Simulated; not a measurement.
# La4Se4, PBE: a self-consistent calculation at fixed positions

Program: an electronic-structure code (development build), plane waves with its own PAW datasets. The cell is a known structure type with other elements put in, at an estimated volume. It was generated, and needn't be a real material.

## Input

Lengths are in Å, energies in eV and positions fractional. Keys for the starting density, mixing and convergence are left out.

```yaml
crystal:
  lattice:
    - [2.189995, 3.793183, 0.0]
    - [-2.189995, 3.793183, 0.0]
    - [0.0, 0.0, 14.815285]
  atoms:
    - { symbol: La, position: [0.33333, 0.33334, 0.117] }
    - { symbol: La, position: [0.66666, 0.66667, 0.617] }
    - { symbol: La, position: [0.33333, 0.33334, 0.383] }
    - { symbol: La, position: [0.66667, 0.66667, 0.883] }
    - { symbol: Se, position: [0.0, 0.0, 0.0] }
    - { symbol: Se, position: [0.0, 0.0, 0.5] }
    - { symbol: Se, position: [0.66667, 0.66666, 0.25] }
    - { symbol: Se, position: [0.33334, 0.33333, 0.75] }
kpoints:
  mp_grid: { grid: [5, 5, 2], shift: [0.0, 0.0, 0.0] }
magnetization:
  spin_polarized: false
scf:
  occupations: { method: cold, width: 0.0283 }
  lower_state_search: "off"
hamiltonian:
  pseudopotentials: { kind: paw }
  xc: pbe
basis:
  ecutwfc: 420
```

## Result

- Free energy: -46892.0207 eV per cell, -5861.5026 eV per atom (its zero depends on the PAW datasets)
- Energy extrapolated to zero smearing: -46892.0208 eV per cell
- Valence electrons: 108
- k-points at the start of the run: 10
- Spin: not polarised

Electrons near each atom are the smooth valence density's integral over a sphere (radii in Å: La 1.40, Se 1.40). The spheres may overlap, only waves up to 11 Å⁻¹ are summed, and the values aren't ionic charges.

| Atom | Electrons |
|---|---|
| La 1 | 8.20 |
| La 2 | 8.20 |
| La 3 | 8.20 |
| La 4 | 8.20 |
| Se 5 | 15.15 |
| Se 6 | 15.15 |
| Se 7 | 15.06 |
| Se 8 | 15.06 |

Long-wave Fourier components of the smooth valence density, as the integral over the cell of the density times exp(-iG·r), in electrons:

| h k l | d, Å | Re | Im |
|---|---|---|---|
| 0 0 2 | 7.408 | 3.65 | 0.00 |
| 0 1 0 | 3.793 | 1.23 | 0.00 |
| 1 0 0 | 3.793 | 1.23 | 0.00 |
| 1 1 0 | 3.793 | 1.23 | 0.00 |
| 0 0 4 | 3.704 | 28.2 | 0.00 |
| 0 1 1 | 3.675 | 8.83 | 0.00 |
| 0 1 -1 | 3.675 | -8.83 | 0.00 |
| 1 0 1 | 3.675 | 8.83 | 0.00 |
| 1 0 -1 | 3.675 | -8.83 | 0.00 |
| 1 1 1 | 3.675 | -8.83 | 0.00 |
| 1 1 -1 | 3.675 | 8.83 | 0.00 |
| 0 1 2 | 3.376 | 34.2 | 0.00 |
| 0 1 -2 | 3.376 | 34.2 | 0.00 |
| 1 0 2 | 3.376 | 34.2 | 0.00 |

This state isn't known to be the ground state.
